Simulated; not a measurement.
# S2FeCr, PBE: a self-consistent calculation at fixed positions

Program: an electronic-structure code (development build), plane waves with its own PAW datasets. The cell is a known structure type with other elements put in, at an estimated volume. It was generated, and needn't be a real material.

## Input

Lengths are in Å, energies in eV and positions fractional. Keys for the starting density, mixing and convergence are left out.

```yaml
crystal:
  lattice:
    - [3.261644, 0.0, 0.0]
    - [-1.630822, 2.824666, 0.0]
    - [0.0, -1.883108, 6.35861]
  atoms:
    - { symbol: S, position: [0.276, 0.552, 0.828] }
    - { symbol: S, position: [0.724, 0.448, 0.172] }
    - { symbol: Fe, position: [0.5, 0.0, 0.5], spin: 3.65, spin_axis: [0.14298, 0.18763, -0.97178] }
    - { symbol: Cr, position: [0.0, 0.0, 0.0], spin: 2.74, spin_axis: [-0.04568, -0.74532, -0.66514] }
kpoints:
  mp_grid: { grid: [6, 7, 3], shift: [0.5, 0.5, 0.5] }
magnetization:
  noncollinear: true
  spin_orbit: false
scf:
  occupations: { method: fermi_dirac, width: 0.0666 }
hamiltonian:
  pseudopotentials: { kind: paw }
  xc: pbe
basis:
  ecutwfc: 420
```

## Result

The moments were held by a constraint that the input above leaves out: spin_locking {"lock_directions": true}.

- Free energy: -9661.2844 eV per cell, -2415.3211 eV per atom (its zero depends on the PAW datasets)
- Energy extrapolated to zero smearing: -9661.2632 eV per cell
- Valence electrons: 42
- k-points at the start of the run: 63
- Spin: spinor wavefunctions
- Total spin moment of the cell: about (0.3, -1.4, -4.9) μB

Electrons near each atom are the smooth valence density's integral over a sphere (radii in Å: S 1.32, Fe 1.40, Cr 1.40). The spheres may overlap, only waves up to 11 Å⁻¹ are summed, and the values aren't ionic charges. The spin moments are the program's own, under a smooth weight round each atom that overlaps its neighbours', so an atom can show some of a neighbour's spin and they needn't add up to the total.

| Atom | Electrons | Spin moment (x, y, z), μB |
|---|---|---|
| S 1 | 5.79 | 0.00, -0.14, -0.17 |
| S 2 | 5.79 | 0.00, -0.14, -0.17 |
| Fe 3 | 14.92 | 0.42, 0.55, -2.88 |
| Cr 4 | 14.68 | -0.10, -1.63, -1.49 |

Long-wave Fourier components of the smooth valence density, as its integral over the cell times exp(-iG·r), in electrons:

| h k l | d, Å | Re | Im |
|---|---|---|---|
| 0 0 1 | 6.359 | 2.71 | 0.00 |
| 0 0 2 | 3.179 | 18.3 | 0.00 |
| 0 1 -1 | 2.794 | -2.63 | 0.00 |
| 1 0 0 | 2.794 | -2.63 | 0.00 |
| 1 -1 0 | 2.794 | -2.63 | 0.00 |
| 0 1 0 | 2.708 | 15.3 | 0.00 |
| 1 0 -1 | 2.708 | 15.3 | 0.00 |
| 1 -1 1 | 2.708 | 15.3 | 0.00 |
| 0 1 -2 | 2.430 | 20.6 | 0.00 |
| 1 0 1 | 2.430 | 20.6 | 0.00 |
| 1 -1 -1 | 2.430 | 20.6 | 0.00 |
| 0 1 1 | 2.270 | -3.93 | 0.00 |
| 1 0 -2 | 2.270 | -3.92 | 0.00 |
| 1 -1 2 | 2.270 | -3.92 | 0.00 |
